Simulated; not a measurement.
# Bi2Na2Br2S4, Hartree-Fock: a self-consistent calculation at fixed positions

Program: an electronic-structure code (development build), plane waves with its own PAW datasets. The cell is a known structure type with other elements put in, at an estimated volume. It was generated, and needn't be a real material.

## Input

Lengths are in Å, energies in eV and positions fractional. Keys for the starting density, mixing and convergence are left out.

```yaml
crystal:
  lattice:
    - [0.0, 3.940612, 0.0]
    - [6.373046, -1.970306, 0.0]
    - [0.175785, 0.0, -9.411825]
  atoms:
    - { symbol: Bi, position: [0.28313, 0.56626, 0.30409] }
    - { symbol: Bi, position: [0.71687, 0.43374, 0.69591] }
    - { symbol: Na, position: [0.0, 0.0, 0.5] }
    - { symbol: Na, position: [0.0, 0.0, 0.0] }
    - { symbol: Br, position: [0.63792, 0.27584, 0.0724] }
    - { symbol: Br, position: [0.36208, 0.72416, 0.9276] }
    - { symbol: S, position: [0.9196, 0.8392, 0.2559] }
    - { symbol: S, position: [0.0804, 0.1608, 0.7441] }
    - { symbol: S, position: [0.3567, 0.7134, 0.5534] }
    - { symbol: S, position: [0.6433, 0.2866, 0.4466] }
kpoints:
  mp_grid: { grid: [3, 2, 1], shift: [0, 0, 0] }
magnetization:
  spin_polarized: false
scf:
  occupations: { method: fermi_dirac, width: 0.0102 }
hamiltonian:
  pseudopotentials: { kind: paw }
  xc: hf
basis:
  ecutwfc: 420
```

## Result

The hybrid ran on the mesh above. Its free energy and density were then corrected to a 5×3×2 mesh, by adding the change that a PBE run showed between the two meshes.

- Free energy: -36515.3423 eV per cell, -3651.5342 eV per atom (its zero depends on the PAW datasets)
- Valence electrons: 86
- k-points at the start of the run: 4
- Spin: not polarised

Electrons near each atom are the smooth valence density's integral over a sphere (radii in Å: Bi 1.40, Na 1.40, Br 1.40, S 1.32). The spheres may overlap, only waves up to 11 Å⁻¹ are summed, and the values aren't ionic charges.

| Atom | Electrons |
|---|---|
| Bi 1 | 12.48 |
| Bi 2 | 12.48 |
| Na 3 | 8.52 |
| Na 4 | 8.48 |
| Br 5 | 6.16 |
| Br 6 | 6.16 |
| S 7 | 5.28 |
| S 8 | 5.28 |
| S 9 | 5.34 |
| S 10 | 5.34 |

Long-wave Fourier components of the smooth valence density, as its integral over the cell times exp(-iG·r), in electrons:

| h k l | d, Å | Re | Im |
|---|---|---|---|
| 0 0 1 | 9.412 | -8.29 | 0.00 |
| 0 1 0 | 6.372 | -5.22 | 0.00 |
| 0 1 1 | 5.323 | 16.3 | 0.00 |
| 0 1 -1 | 5.231 | -1.66 | 0.00 |
| 0 0 2 | 4.706 | 3.07 | 0.00 |
| 0 1 2 | 3.820 | 14.7 | 0.00 |
| 1 0 0 | 3.765 | 7.16 | 0.00 |
| 1 -1 0 | 3.765 | 7.19 | 0.00 |
| 0 1 -2 | 3.752 | 29.4 | 0.00 |
| 1 0 1 | 3.502 | -8.49 | 0.00 |
| 1 -1 -1 | 3.502 | -8.41 | 0.00 |
| 1 0 -1 | 3.489 | 9.56 | 0.00 |
| 1 -1 1 | 3.489 | 9.48 | 0.00 |
| 0 2 0 | 3.186 | 10.8 | 0.00 |

This state isn't known to be the ground state.
